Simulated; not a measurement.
# Tl2Co2, r2SCAN: a self-consistent calculation at fixed positions

Program: an electronic-structure code (development build), plane waves with its own PAW datasets. The cell is a known structure type with other elements put in, then strained and with its atoms displaced. It was generated, and needn't be a real material.

## Input

Lengths are in Å, energies in eV and positions fractional. Keys for the starting density, mixing and convergence are left out.

```yaml
crystal:
  lattice:
    - [3.822412, -0.012791, -0.025071]
    - [1.92924, -5.328018, -0.038732]
    - [0.028731, -0.021294, -4.338453]
  atoms:
    - { symbol: Tl, position: [0.34442, 0.19513, 0.720764] }
    - { symbol: Tl, position: [0.670937, 0.727844, 0.229079] }
    - { symbol: Co, position: [0.180561, 0.700516, 0.719019] }
    - { symbol: Co, position: [0.856731, 0.271765, 0.275823] }
kpoints:
  mp_grid: { grid: [5, 4, 4], shift: [0.0, 0.5, 0.5] }
magnetization:
  spin_polarized: false
scf:
  occupations: { method: methfessel_paxton, width: 0.1144 }
  lower_state_search: "off"
hamiltonian:
  pseudopotentials: { kind: paw }
  xc: r2scan
basis:
  ecutwfc: 500
```

## Result

- Free energy: -33175.0029 eV per cell, -8293.7507 eV per atom (its zero depends on the PAW datasets)
- Energy extrapolated to zero smearing: -33175.0040 eV per cell
- Valence electrons: 60
- k-points at the start of the run: 40
- Spin: not polarised

Electrons near each atom are the smooth valence density's integral over a sphere (radii in Å: Tl 1.40, Co 1.39). The spheres may overlap, only waves up to 11 Å⁻¹ are summed, and the values aren't ionic charges.

| Atom | Electrons |
|---|---|
| Tl 1 | 11.33 |
| Tl 2 | 11.32 |
| Co 3 | 16.14 |
| Co 4 | 16.27 |

Long-wave Fourier components of the smooth valence density, as its integral over the cell times exp(-iG·r), in electrons:

| h k l | d, Å | Re | Im |
|---|---|---|---|
| 0 1 0 | 5.321 | -4.74 | -0.09 |
| 0 0 1 | 4.338 | -5.68 | -0.16 |
| 1 1 0 | 3.605 | 4.92 | -3.48 |
| 1 0 0 | 3.590 | 5.80 | -1.28 |
| 0 1 1 | 3.378 | -10.2 | 3.52 |
| 0 1 -1 | 3.346 | 11.1 | 0.58 |
| 1 1 1 | 2.794 | -24.7 | -1.47 |
| 1 0 1 | 2.778 | 28.8 | -0.64 |
| 1 0 -1 | 2.753 | -32.5 | 5.13 |
| 1 1 -1 | 2.751 | 19.1 | -0.42 |
| 0 2 0 | 2.661 | -31.3 | -9.10 |
| 1 2 0 | 2.609 | -16.1 | 0.56 |
| 1 -1 0 | 2.592 | -12.6 | 1.79 |
| 0 2 1 | 2.278 | 14.1 | 3.67 |

This state isn't known to be the ground state.
